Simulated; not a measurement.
# S8AsCr5, PBE: a self-consistent calculation at fixed positions

Program: an electronic-structure code (development build), plane waves with its own PAW datasets. The cell is a known structure type with other elements put in, then strained and with its atoms displaced. It was generated, and needn't be a real material.

## Input

Lengths are in Å, energies in eV and positions fractional. Keys for the starting density, mixing and convergence are left out.

```yaml
crystal:
  lattice:
    - [-0.005427, 3.489507, -0.016598]
    - [8.976624, -1.758773, 0.092795]
    - [2.136488, 0.036779, -8.235039]
  atoms:
    - { symbol: S, position: [0.318613, 0.488752, 0.852905] }
    - { symbol: S, position: [0.769971, 0.574151, 0.137334] }
    - { symbol: As, position: [0.518338, 0.981862, 0.480357] }
    - { symbol: S, position: [0.194119, 0.321402, 0.494926] }
    - { symbol: S, position: [0.821147, 0.665024, 0.469911] }
    - { symbol: S, position: [0.056493, 0.179603, 0.184387] }
    - { symbol: S, position: [0.01217, 0.831879, 0.802075] }
    - { symbol: S, position: [0.58934, 0.151804, 0.856652] }
    - { symbol: S, position: [0.428819, 0.853936, 0.115719] }
    - { symbol: Cr, position: [0.281254, 0.606117, 0.325856] }
    - { symbol: Cr, position: [0.757878, 0.387316, 0.646756] }
    - { symbol: Cr, position: [0.262018, 0.667386, 0.982698] }
    - { symbol: Cr, position: [0.571648, 0.317398, 0.021291] }
    - { symbol: Cr, position: [0.010131, 0.985896, 0.999545] }
kpoints:
  mp_grid: { grid: [5, 2, 2], shift: [0.5, 0.5, 0.5] }
magnetization:
  spin_polarized: false
scf:
  occupations: { method: fermi_dirac }
  lower_state_search: "off"
hamiltonian:
  pseudopotentials: { kind: paw }
  xc: pbe
basis:
  ecutwfc: 420
```

## Result

- Free energy: -28962.1154 eV per cell, -2068.7225 eV per atom (its zero depends on the PAW datasets)
- Energy extrapolated to zero smearing: -28961.7326 eV per cell
- Valence electrons: 133
- k-points at the start of the run: 10
- Spin: not polarised

Electrons near each atom are the smooth valence density's integral over a sphere (radii in Å: S 1.32, As 1.40, Cr 1.40). The spheres may overlap, only waves up to 11 Å⁻¹ are summed, and the values aren't ionic charges.

| Atom | Electrons |
|---|---|
| S 1 | 5.47 |
| S 2 | 5.66 |
| As 3 | 13.38 |
| S 4 | 5.27 |
| S 5 | 5.35 |
| S 6 | 5.27 |
| S 7 | 5.27 |
| S 8 | 5.42 |
| S 9 | 5.65 |
| Cr 10 | 13.55 |
| Cr 11 | 13.26 |
| Cr 12 | 14.18 |
| Cr 13 | 13.56 |
| Cr 14 | 13.69 |

Long-wave Fourier components of the smooth valence density, as its integral over the cell times exp(-iG·r), in electrons:

| h k l | d, Å | Re | Im |
|---|---|---|---|
| 0 1 0 | 8.707 | -9.08 | 3.33 |
| 0 0 1 | 8.255 | 18.5 | -3.37 |
| 0 1 1 | 6.879 | 14.1 | 2.23 |
| 0 1 -1 | 5.376 | -8.15 | 1.74 |
| 0 2 0 | 4.354 | 8.82 | 0.96 |
| 0 2 1 | 4.305 | -30.8 | -4.92 |
| 0 1 2 | 4.137 | -0.03 | 2.67 |
| 0 0 2 | 4.127 | 34.3 | 1.81 |
| 0 2 -1 | 3.516 | 7.50 | -3.84 |
| 0 2 2 | 3.440 | 26.5 | 11.1 |
| 1 -1 0 | 3.425 | -16.2 | -2.91 |
| 0 1 -2 | 3.423 | 28.3 | -2.36 |
| 1 0 0 | 3.418 | -9.68 | -5.92 |
| 1 0 1 | 3.223 | -5.67 | -5.92 |

This state isn't known to be the ground state.
